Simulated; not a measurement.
# ZrI4, PBE: a self-consistent calculation at fixed positions

Program: an electronic-structure code (development build), plane waves with its own PAW datasets. The system is an isolated atom, molecule or cluster in a periodic box.

## Input

Lengths are in Å, energies in eV and positions fractional. Keys for the starting density, mixing and convergence are left out.

```yaml
crystal:
  lattice:
    - [13.262051, 0.0, 0.0]
    - [0.0, 13.262051, 0.0]
    - [0.0, 0.0, 13.262051]
  atoms:
    - { symbol: Zr, position: [0.5, 0.5, 0.5] }
    - { symbol: I, position: [0.63155499, 0.63155499, 0.63155499] }
    - { symbol: I, position: [0.63155499, 0.36844501, 0.36844501] }
    - { symbol: I, position: [0.36844501, 0.63155499, 0.36844501] }
    - { symbol: I, position: [0.36844501, 0.36844501, 0.63155499] }
kpoints:
  mp_grid: { grid: [1, 1, 1], shift: [0.0, 0.0, 0.0] }
magnetization:
  spin_polarized: false
scf:
  occupations: { method: gaussian, width: 0.121 }
  lower_state_search: "off"
hamiltonian:
  pseudopotentials: { kind: paw }
  xc: pbe
basis:
  ecutwfc: 420
```

## Result

- Free energy: -34238.2254 eV per cell, -6847.6451 eV per atom (its zero depends on the PAW datasets)
- Energy extrapolated to zero smearing: -34238.2254 eV per cell
- Valence electrons: 80
- k-points at the start of the run: 1
- Spin: not polarised

Electrons near each atom are the smooth valence density's integral over a sphere (radii in Å: Zr 1.40, I 1.40). The spheres may overlap, only waves up to 11 Å⁻¹ are summed, and the values aren't ionic charges.

| Atom | Electrons |
|---|---|
| Zr 1 | 9.56 |
| I 2 | 15.02 |
| I 3 | 15.02 |
| I 4 | 15.02 |
| I 5 | 15.02 |

Long-wave Fourier components of the smooth valence density, as its integral over the cell times exp(-iG·r), in electrons:

| h k l | d, Å | Re | Im |
|---|---|---|---|
| 0 0 1 | 13.262 | -56.0 | 0.00 |
| 0 1 0 | 13.262 | -56.0 | 0.00 |
| 1 0 0 | 13.262 | -56.0 | 0.00 |
| 0 1 1 | 9.378 | 40.1 | 0.00 |
| 0 1 -1 | 9.378 | 40.1 | 0.00 |
| 1 0 1 | 9.378 | 40.1 | 0.00 |
| 1 0 -1 | 9.378 | 40.1 | 0.00 |
| 1 1 0 | 9.378 | 40.1 | 0.00 |
| 1 -1 0 | 9.378 | 40.1 | 0.00 |
| 1 1 1 | 7.657 | -29.5 | -24.6 |
| 1 1 -1 | 7.657 | -29.5 | 24.6 |
| 1 -1 1 | 7.657 | -29.5 | 24.6 |
| 1 -1 -1 | 7.657 | -29.5 | -24.6 |
| 0 0 2 | 6.631 | 4.94 | 0.00 |

This state isn't known to be the ground state.
